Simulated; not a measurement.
# Zn6P4, HSE06: a self-consistent calculation at fixed positions

Program: an electronic-structure code (development build), plane waves with its own PAW datasets. The cell is a known structure type with other elements put in, at an estimated volume. It was generated, and needn't be a real material.

## Input

Lengths are in Å, energies in eV and positions fractional. Keys for the starting density, mixing and convergence are left out.

```yaml
crystal:
  lattice:
    - [5.566635, 0.0, 0.0]
    - [0.0, 5.566635, 0.0]
    - [0.0, 0.0, 5.566635]
  atoms:
    - { symbol: Zn, position: [0.0, 0.5, 0.5] }
    - { symbol: Zn, position: [0.0, 0.5, 0.0] }
    - { symbol: Zn, position: [0.5, 0.0, 0.5] }
    - { symbol: Zn, position: [0.0, 0.0, 0.5] }
    - { symbol: Zn, position: [0.5, 0.0, 0.0] }
    - { symbol: Zn, position: [0.5, 0.5, 0.0] }
    - { symbol: P, position: [0.25, 0.25, 0.25] }
    - { symbol: P, position: [0.25, 0.75, 0.75] }
    - { symbol: P, position: [0.75, 0.75, 0.25] }
    - { symbol: P, position: [0.75, 0.25, 0.75] }
kpoints:
  mp_grid: { grid: [2, 2, 2], shift: [0, 0, 0] }
magnetization:
  spin_polarized: false
scf:
  occupations: { method: fermi_dirac }
hamiltonian:
  pseudopotentials: { kind: paw }
  xc: hse06
basis:
  ecutwfc: 420
```

## Result

The hybrid ran on the mesh above. Its free energy and density were then corrected to a 3×3×3 mesh, by adding the change that a PBE run showed between the two meshes.

- Free energy: -22938.4226 eV per cell, -2293.8423 eV per atom (its zero depends on the PAW datasets)
- Valence electrons: 92
- k-points at the start of the run: 4
- Spin: not polarised

Electrons near each atom are the smooth valence density's integral over a sphere (radii in Å: Zn 1.40, P 1.39). The spheres may overlap, only waves up to 11 Å⁻¹ are summed, and the values aren't ionic charges.

| Atom | Electrons |
|---|---|
| Zn 1 | 11.43 |
| Zn 2 | 11.43 |
| Zn 3 | 11.43 |
| Zn 4 | 11.43 |
| Zn 5 | 11.43 |
| Zn 6 | 11.43 |
| P 7 | 4.76 |
| P 8 | 4.76 |
| P 9 | 4.76 |
| P 10 | 4.76 |

Long-wave Fourier components of the smooth valence density, as its integral over the cell times exp(-iG·r), in electrons:

| h k l | d, Å | Re | Im |
|---|---|---|---|
| 0 1 1 | 3.936 | -18.8 | 0.00 |
| 0 1 -1 | 3.936 | -18.8 | 0.00 |
| 1 0 1 | 3.936 | -18.8 | 0.00 |
| 1 0 -1 | 3.936 | -18.8 | 0.00 |
| 1 1 0 | 3.936 | -18.8 | 0.00 |
| 1 -1 0 | 3.936 | -18.8 | 0.00 |
| 1 1 1 | 3.214 | 0.00 | 8.42 |
| 1 1 -1 | 3.214 | 0.00 | -8.42 |
| 1 -1 1 | 3.214 | 0.00 | -8.42 |
| 1 -1 -1 | 3.214 | 0.00 | 8.42 |
| 0 0 2 | 2.783 | 42.5 | 0.00 |
| 0 2 0 | 2.783 | 42.5 | 0.00 |
| 2 0 0 | 2.783 | 42.5 | 0.00 |
| 1 2 1 | 2.273 | -14.1 | 0.00 |

This state isn't known to be the ground state.
